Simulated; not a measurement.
# Se2Rh2Ir, r2SCAN with spin-orbit coupling: a self-consistent calculation at fixed positions

Program: an electronic-structure code (development build), plane waves with its own PAW datasets. The cell is a crystal's, with a point defect. It was generated, and needn't be a real material.

## Input

Lengths are in Å, energies in eV and positions fractional. Keys for the starting density, mixing and convergence are left out.

```yaml
crystal:
  lattice:
    - [1.844056, 3.056585, 0.02037]
    - [-2.033246, 3.165814, -0.067299]
    - [0.132825, -0.04105, 5.648126]
  atoms:
    - { symbol: Se, position: [0.357231, 0.310906, 0.252114] }
    - { symbol: Se, position: [0.668419, 0.672139, 0.777558] }
    - { symbol: Rh, position: [0.950955, 0.031197, 0.010205], spin: 1, spin_axis: [0.02351, -0.00727, 0.9997] }
    - { symbol: Rh, position: [0.998929, 0.98763, 0.517265], spin: 1, spin_axis: [0.02351, -0.00727, 0.9997] }
    - { symbol: Ir, position: [0.627374, 0.715368, 0.205519], spin: 1, spin_axis: [0.02351, -0.00727, 0.9997] }
kpoints:
  mp_grid: { grid: [6, 5, 3], shift: [0.5, 0.5, 0.0] }
magnetization:
  noncollinear: true
  spin_orbit: true
scf:
  occupations: { method: methfessel_paxton, width: 0.2494 }
hamiltonian:
  pseudopotentials: { kind: paw_fr }
  xc: r2scan
basis:
  ecutwfc: 500
```

## Result

- Free energy: -35683.7614 eV per cell, -7136.7523 eV per atom (its zero depends on the PAW datasets)
- Energy extrapolated to zero smearing: -35683.7605 eV per cell
- Valence electrons: 83
- k-points at the start of the run: 90
- Spin: spinor wavefunctions, with every site's spin moment under 0.01 μB

Electrons near each atom are the smooth valence density's integral over a sphere (radii in Å: Se 1.40, Rh 1.40, Ir 1.40). The spheres may overlap, only waves up to 11 Å⁻¹ are summed, and the values aren't ionic charges.

| Atom | Electrons |
|---|---|
| Se 1 | 16.95 |
| Se 2 | 15.49 |
| Rh 3 | 17.29 |
| Rh 4 | 16.57 |
| Ir 5 | 17.58 |

Long-wave Fourier components of the smooth valence density, as its integral over the cell times exp(-iG·r), in electrons:

| h k l | d, Å | Re | Im |
|---|---|---|---|
| 0 0 1 | 5.643 | 6.25 | -13.4 |
| 0 1 0 | 3.373 | 11.1 | 8.97 |
| 1 0 0 | 3.202 | 2.14 | 12.2 |
| 1 1 0 | 3.107 | 4.96 | -6.11 |
| 0 1 -1 | 2.957 | 8.73 | 0.02 |
| 0 1 1 | 2.838 | -11.5 | 2.90 |
| 1 0 1 | 2.823 | -13.4 | 14.9 |
| 0 0 2 | 2.822 | -8.04 | -4.73 |
| 1 0 -1 | 2.749 | 7.27 | -1.61 |
| 1 1 -1 | 2.737 | -12.2 | -8.25 |
| 1 1 1 | 2.707 | 7.74 | 1.40 |
| 0 1 -2 | 2.216 | 22.3 | -2.38 |
| 1 0 2 | 2.150 | 27.8 | -3.57 |
| 0 1 2 | 2.116 | 23.1 | -8.47 |

This state isn't known to be the ground state.
